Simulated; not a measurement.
# TaSi4Tl2Ni2, r2SCAN +U: a self-consistent calculation at fixed positions

Program: an electronic-structure code (development build), plane waves with its own PAW datasets. The cell is a stack of two films. It was generated, and needn't be a real material.

## Input

Lengths are in Å, energies in eV and positions fractional. Keys for the starting density, mixing and convergence are left out.

```yaml
crystal:
  lattice:
    - [3.367382, -0.047734, 0.004842]
    - [-0.419572, -3.295223, 0.021309]
    - [0.019268, -0.090032, 13.6071]
  atoms:
    - { symbol: Ta, position: [0.682393, 0.158533, 0.055295] }
    - { symbol: Si, position: [0.324172, 0.794842, 0.207352] }
    - { symbol: Si, position: [0.826051, 0.325941, 0.204064] }
    - { symbol: Tl, position: [0.793526, 0.792213, 0.448714] }
    - { symbol: Tl, position: [0.814286, 0.288242, 0.806444] }
    - { symbol: Ni, position: [0.304232, 0.798198, 0.930666], spin: 2.0 }
    - { symbol: Ni, position: [0.307564, 0.301451, 0.328373], spin: 2.0 }
    - { symbol: Si, position: [0.292677, 0.816629, 0.695065] }
    - { symbol: Si, position: [0.311683, 0.322483, 0.560853] }
kpoints:
  mp_grid: { grid: [5, 5, 2], shift: [0.5, 0.5, 0.5] }
magnetization:
  spin_polarized: true
scf:
  occupations: { method: fermi_dirac }
hamiltonian:
  pseudopotentials: { kind: paw }
  xc: r2scan
  hubbard:
    projectors: all-electron-ortho-atomic
    sites: [{ species: Ni, l: d, u_eff: 4.65 }]
basis:
  ecutwfc: 500
```

## Result

- Free energy: -47097.8084 eV per cell, -5233.0898 eV per atom (its zero depends on the PAW datasets)
- Energy extrapolated to zero smearing: -47097.7447 eV per cell
- Valence electrons: 91
- k-points at the start of the run: 25
- Spin: collinear
- Total spin moment of the cell: about 0.9 μB

Electrons near each atom are the smooth valence density's integral over a sphere (radii in Å: Ta 1.40, Si 1.40, Tl 1.40, Ni 1.38). The spheres may overlap, only waves up to 11 Å⁻¹ are summed, and the values aren't ionic charges. The spin moments are the program's own, from other spheres that don't overlap.

| Atom | Electrons | Spin moment, μB |
|---|---|---|
| Ta 1 | 11.34 | -0.03 |
| Si 2 | 3.99 | 0.00 |
| Si 3 | 4.46 | 0.00 |
| Tl 4 | 11.46 | 0.00 |
| Tl 5 | 11.48 | 0.00 |
| Ni 6 | 17.45 | 0.99 |
| Ni 7 | 17.95 | -0.01 |
| Si 8 | 3.32 | 0.00 |
| Si 9 | 3.32 | 0.00 |

Long-wave Fourier components of the smooth valence density, as its integral over the cell times exp(-iG·r), in electrons:

| h k l | d, Å | Re | Im |
|---|---|---|---|
| 0 0 1 | 13.606 | 9.22 | -6.93 |
| 0 0 2 | 6.803 | 5.08 | 26.5 |
| 0 0 3 | 4.535 | 8.40 | 0.05 |
| 0 0 4 | 3.401 | -1.82 | -4.14 |
| 1 0 0 | 3.346 | -8.70 | -8.30 |
| 0 1 0 | 3.301 | 3.56 | -6.08 |
| 1 0 1 | 3.253 | -11.4 | 2.53 |
| 1 0 -1 | 3.246 | 1.40 | -7.61 |
| 0 1 1 | 3.217 | -3.72 | 6.92 |
| 0 1 -1 | 3.198 | 18.4 | 1.65 |
| 1 0 2 | 3.008 | 11.9 | 1.57 |
| 1 0 -2 | 2.998 | -17.9 | 6.42 |
| 0 1 2 | 2.985 | 7.62 | 17.8 |
| 0 1 -2 | 2.954 | 12.2 | 22.8 |

This state isn't known to be the ground state.
